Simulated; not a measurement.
# Si3Pt9Li3, LDA: a self-consistent calculation at fixed positions

Program: an electronic-structure code (development build), plane waves with its own PAW datasets. The cell is a slab in vacuum. It was generated, and needn't be a real material.

## Input

Lengths are in Å, energies in eV and positions fractional. Keys for the starting density, mixing and convergence are left out.

```yaml
crystal:
  lattice:
    - [9.596372, 0.0, 0.0]
    - [4.942641, 8.796648, 0.0]
    - [0.0, 0.0, 19.18465938]
  atoms:
    - { symbol: Si, position: [0.017996, 0.982475, 0.44306234] }
    - { symbol: Si, position: [0.377654, 0.230483, 0.55637134] }
    - { symbol: Si, position: [0.679072, 0.642158, 0.46444956] }
    - { symbol: Pt, position: [0.375961, 0.443892, 0.51773563] }
    - { symbol: Pt, position: [0.186275, 0.273153, 0.48082735] }
    - { symbol: Pt, position: [0.522328, 0.140758, 0.45362389] }
    - { symbol: Pt, position: [0.714296, 0.75522, 0.55693766] }
    - { symbol: Pt, position: [0.87248, 0.416979, 0.51026605] }
    - { symbol: Pt, position: [0.512798, 0.59632, 0.53348483] }
    - { symbol: Li, position: [0.706393, 0.237402, 0.55545234] }
    - { symbol: Li, position: [0.004939, 0.651855, 0.46225726] }
    - { symbol: Li, position: [0.360938, 0.939199, 0.50760781] }
    - { symbol: Pt, position: [0.205547, 0.771265, 0.4852055] }
    - { symbol: Pt, position: [0.05165, 0.091405, 0.53106923] }
    - { symbol: Pt, position: [0.839949, 0.942757, 0.50505157] }
kpoints:
  mp_grid: { grid: [2, 2, 1], shift: [0.0, 0.0, 0.0] }
magnetization:
  spin_polarized: false
scf:
  occupations: { method: cold, width: 0.0741 }
  lower_state_search: "off"
hamiltonian:
  pseudopotentials: { kind: paw }
  xc: lda
efield:
  axis: 3
  dipole_correction: true
basis:
  ecutwfc: 420
```

## Result

- Free energy: -112623.5866 eV per cell, -7508.2391 eV per atom (its zero depends on the PAW datasets)
- Energy extrapolated to zero smearing: -112623.5801 eV per cell
- Valence electrons: 183
- k-points at the start of the run: 4
- Spin: not polarised

Electrons near each atom are the smooth valence density's integral over a sphere (radii in Å: Si 1.40, Pt 1.40, Li 1.40). The spheres may overlap, only waves up to 11 Å⁻¹ are summed, and the values aren't ionic charges.

| Atom | Electrons |
|---|---|
| Si 1 | 4.22 |
| Si 2 | 3.80 |
| Si 3 | 3.79 |
| Pt 4 | 16.95 |
| Pt 5 | 16.92 |
| Pt 6 | 16.78 |
| Pt 7 | 16.83 |
| Pt 8 | 16.85 |
| Pt 9 | 16.96 |
| Li 10 | 2.43 |
| Li 11 | 2.42 |
| Li 12 | 2.52 |
| Pt 13 | 16.96 |
| Pt 14 | 16.97 |
| Pt 15 | 16.86 |

Long-wave Fourier components of the smooth valence density, as its integral over the cell times exp(-iG·r), in electrons:

| h k l | d, Å | Re | Im |
|---|---|---|---|
| 0 0 1 | 19.185 | -176 | 7.77 |
| 0 0 2 | 9.592 | 158 | -14.3 |
| 0 1 0 | 8.797 | -0.63 | -3.85 |
| 1 1 0 | 8.482 | 4.60 | 0.62 |
| 1 0 0 | 8.366 | -1.62 | -1.79 |
| 0 1 1 | 7.996 | -5.08 | -1.10 |
| 0 1 -1 | 7.996 | 7.25 | 9.17 |
| 1 1 1 | 7.758 | 2.04 | 1.32 |
| 1 1 -1 | 7.758 | -12.8 | -2.34 |
| 1 0 1 | 7.669 | -6.23 | 1.68 |
| 1 0 -1 | 7.669 | 7.52 | 3.52 |
| 0 1 2 | 6.483 | 8.98 | 4.91 |
| 0 1 -2 | 6.483 | -13.5 | -14.0 |
| 0 0 3 | 6.395 | -132 | 18.9 |

This state isn't known to be the ground state.
